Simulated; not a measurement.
# O2Bi2F2Ca2, r2SCAN: a self-consistent calculation at fixed positions

Program: an electronic-structure code (development build), plane waves with its own PAW datasets. The cell is strained, with displaced atoms. It was generated, and needn't be a real material.

## Input

Lengths are in Å, energies in eV and positions fractional. Keys for the starting density, mixing and convergence are left out.

```yaml
crystal:
  lattice:
    - [2.603603, 2.636865, 0.011446]
    - [2.637845, -2.671107, -0.028779]
    - [0.043947, -0.101986, -13.389208]
  atoms:
    - { symbol: O, position: [0.23841, 0.26145, 0.993793] }
    - { symbol: O, position: [0.755879, 0.797062, 0.988836] }
    - { symbol: Bi, position: [0.213791, 0.770638, 0.906007] }
    - { symbol: Bi, position: [0.770064, 0.255224, 0.090759] }
    - { symbol: F, position: [0.197884, 0.246931, 0.496285] }
    - { symbol: F, position: [0.751849, 0.697085, 0.516322] }
    - { symbol: Ca, position: [0.241999, 0.739891, 0.598195] }
    - { symbol: Ca, position: [0.791345, 0.259656, 0.399877] }
kpoints:
  mp_grid: { grid: [5, 5, 2], shift: [0.5, 0.5, 0.0] }
magnetization:
  spin_polarized: false
scf:
  occupations: { method: fermi_dirac, width: 0.0109 }
  lower_state_search: "off"
hamiltonian:
  pseudopotentials: { kind: paw }
  xc: r2scan
basis:
  ecutwfc: 500
```

## Result

- Free energy: -31224.0777 eV per cell, -3903.0097 eV per atom (its zero depends on the PAW datasets)
- Energy extrapolated to zero smearing: -31224.0777 eV per cell
- Valence electrons: 76
- k-points at the start of the run: 26
- Spin: not polarised

Electrons near each atom are the smooth valence density's integral over a sphere (radii in Å: O 0.95, Bi 1.40, F 0.96, Ca 1.40). The spheres may overlap, only waves up to 11 Å⁻¹ are summed, and the values aren't ionic charges.

| Atom | Electrons |
|---|---|
| O 1 | 5.77 |
| O 2 | 5.80 |
| Bi 3 | 12.90 |
| Bi 4 | 12.74 |
| F 5 | 6.81 |
| F 6 | 6.80 |
| Ca 7 | 8.54 |
| Ca 8 | 8.58 |

Long-wave Fourier components of the smooth valence density, as its integral over the cell times exp(-iG·r), in electrons:

| h k l | d, Å | Re | Im |
|---|---|---|---|
| 0 0 1 | 13.388 | 6.58 | 1.35 |
| 0 0 2 | 6.694 | 39.8 | 0.43 |
| 0 0 3 | 4.463 | -1.46 | 3.14 |
| 0 1 0 | 3.753 | -0.65 | -0.56 |
| 1 0 0 | 3.705 | 7.89 | 0.27 |
| 0 1 1 | 3.629 | -14.0 | 0.64 |
| 0 1 -1 | 3.600 | 22.5 | -0.77 |
| 1 0 -1 | 3.577 | -16.6 | 0.42 |
| 1 0 1 | 3.566 | 15.8 | -0.09 |
| 0 0 4 | 3.347 | -1.00 | -0.45 |
| 0 1 2 | 3.296 | -3.99 | 1.01 |
| 0 1 -2 | 3.253 | 2.53 | -2.71 |
| 1 0 -2 | 3.250 | -1.33 | -1.70 |
| 1 0 2 | 3.234 | 9.58 | 2.44 |

This state isn't known to be the ground state.
